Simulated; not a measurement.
# Ag2P2Tm2, PBE +U: a self-consistent calculation at fixed positions

Program: an electronic-structure code (development build), plane waves with its own PAW datasets. The cell is a known structure type with other elements put in, at an estimated volume. It was generated, and needn't be a real material.

## Input

Lengths are in Å, energies in eV and positions fractional. Keys for the starting density, mixing and convergence are left out.

```yaml
crystal:
  lattice:
    - [2.10431152, 3.64477281, 0.0]
    - [-2.10431152, 3.64477281, 0.0]
    - [0.0, 0.0, 7.71532944]
  atoms:
    - { symbol: Ag, position: [0.3333, 0.3334, 0.75], spin: 0.0 }
    - { symbol: Ag, position: [0.6666, 0.6667, 0.25], spin: 0.0 }
    - { symbol: P, position: [0.3333, 0.3334, 0.25], spin: 0.0 }
    - { symbol: P, position: [0.6666, 0.6667, 0.75], spin: 0.0 }
    - { symbol: Tm, position: [0.0, 0.0, 0.0], spin: 2.0 }
    - { symbol: Tm, position: [0.0, 0.0, 0.5], spin: -2.0 }
kpoints:
  mp_grid: { grid: [5, 5, 3], shift: [0.0, 0.0, 0.5] }
magnetization:
  spin_polarized: true
scf:
  occupations: { method: fermi_dirac, width: 0.0715 }
hamiltonian:
  pseudopotentials: { kind: paw }
  xc: pbe
  hubbard:
    projectors: all-electron-ortho-atomic
    sites: [{ species: Tm, l: f, u_eff: 4.57 }]
basis:
  ecutwfc: 420
```

## Result

- Free energy: -42518.9197 eV per cell, -7086.4866 eV per atom (its zero depends on the PAW datasets)
- Energy extrapolated to zero smearing: -42518.9078 eV per cell
- Valence electrons: 94
- k-points at the start of the run: 38 (the crystal's symmetry wasn't imposed)
- Spin: collinear
- Total spin moment of the cell: about 0.0 μB

Electrons near each atom are the smooth valence density's integral over a sphere (radii in Å: Ag 1.40, P 1.39, Tm 1.40). The spheres may overlap, only waves up to 11 Å⁻¹ are summed, and the values aren't ionic charges. The spin moments are the program's own, from other spheres that don't overlap.

| Atom | Electrons | Spin moment, μB |
|---|---|---|
| Ag 1 | 18.38 | 0.00 |
| Ag 2 | 18.38 | 0.00 |
| P 3 | 4.73 | 0.00 |
| P 4 | 4.73 | 0.00 |
| Tm 5 | 20.96 | 1.03 |
| Tm 6 | 20.96 | -1.03 |

Long-wave Fourier components of the smooth valence density, as its integral over the cell times exp(-iG·r), in electrons:

| h k l | d, Å | Re | Im |
|---|---|---|---|
| 0 0 2 | 3.858 | 1.06 | 0.00 |
| 0 1 0 | 3.645 | 18.2 | 0.01 |
| 1 0 0 | 3.645 | 18.2 | -0.01 |
| 1 1 0 | 3.645 | 18.2 | 0.00 |
| 0 1 1 | 3.296 | 19.4 | -0.01 |
| 0 1 -1 | 3.296 | -19.4 | 0.01 |
| 1 0 1 | 3.296 | 19.4 | 0.01 |
| 1 0 -1 | 3.296 | -19.4 | -0.01 |
| 1 1 1 | 3.296 | -19.4 | 0.00 |
| 1 1 -1 | 3.296 | 19.4 | 0.00 |
| 0 1 2 | 2.649 | 42.1 | 0.00 |
| 0 1 -2 | 2.649 | 42.1 | 0.00 |
| 1 0 2 | 2.649 | 42.1 | 0.00 |
| 1 0 -2 | 2.649 | 42.1 | 0.00 |

This state isn't known to be the ground state. An open f shell has many self-consistent states, and a run often ends in a higher one.
